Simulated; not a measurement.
# Se6, r2SCAN: a self-consistent calculation at fixed positions

Program: an electronic-structure code (development build), plane waves with its own PAW datasets. The cell matches entry 9013138 of the Crystallography Open Database, at 1.021 times its volume per atom.

## Input

Lengths are in Å, energies in eV and positions fractional. Keys for the starting density, mixing and convergence are left out.

```yaml
crystal:
  lattice:
    - [5.71968695, 3.30226594, 1.48638364]
    - [-5.71968695, 3.30226594, 1.48638364]
    - [0.0, -6.60452181, 1.48638364]
  atoms:
    - { symbol: Se, position: [0.28066, 0.16251, 0.91818] }
    - { symbol: Se, position: [0.91818, 0.28066, 0.16251] }
    - { symbol: Se, position: [0.16251, 0.91818, 0.28066] }
    - { symbol: Se, position: [0.71934, 0.83749, 0.08182] }
    - { symbol: Se, position: [0.08182, 0.71934, 0.83749] }
    - { symbol: Se, position: [0.83749, 0.08182, 0.71934] }
kpoints:
  mp_grid: { grid: [5, 5, 5], shift: [0.0, 0.0, 0.0] }
magnetization:
  spin_polarized: false
scf:
  occupations: { method: fermi_dirac, width: 0.1046 }
  lower_state_search: "off"
hamiltonian:
  pseudopotentials: { kind: paw }
  xc: r2scan
basis:
  ecutwfc: 500
```

## Result

- Free energy: -32868.5999 eV per cell, -5478.1000 eV per atom (its zero depends on the PAW datasets)
- Energy extrapolated to zero smearing: -32868.5996 eV per cell
- Valence electrons: 96
- k-points at the start of the run: 23
- Spin: not polarised

Electrons near each atom are the smooth valence density's integral over a sphere (radii in Å: Se 1.40). The spheres may overlap, only waves up to 11 Å⁻¹ are summed, and the values aren't ionic charges.

| Atom | Electrons |
|---|---|
| Se 1 | 14.96 |
| Se 2 | 14.96 |
| Se 3 | 14.96 |
| Se 4 | 14.96 |
| Se 5 | 14.96 |
| Se 6 | 14.96 |

Long-wave Fourier components of the smooth valence density, as its integral over the cell times exp(-iG·r), in electrons:

| h k l | d, Å | Re | Im |
|---|---|---|---|
| 0 1 -1 | 5.720 | 3.53 | 0.00 |
| 1 0 -1 | 5.720 | 3.53 | 0.00 |
| 1 -1 0 | 5.720 | 3.53 | 0.00 |
| 0 0 1 | 4.066 | 30.3 | 0.00 |
| 0 1 0 | 4.066 | 30.3 | 0.00 |
| 1 0 0 | 4.066 | 30.3 | 0.00 |
| 1 1 -1 | 3.314 | 6.54 | 0.00 |
| 1 -1 1 | 3.314 | 6.54 | 0.00 |
| 1 -1 -1 | 3.314 | 6.54 | 0.00 |
| 1 1 -2 | 3.302 | -24.5 | 0.00 |
| 1 -2 1 | 3.302 | -24.5 | 0.00 |
| 2 -1 -1 | 3.302 | -24.5 | 0.00 |
| 0 2 -1 | 2.868 | -54.1 | 0.00 |
| 2 0 -1 | 2.868 | -2.53 | 0.00 |

This state isn't known to be the ground state.
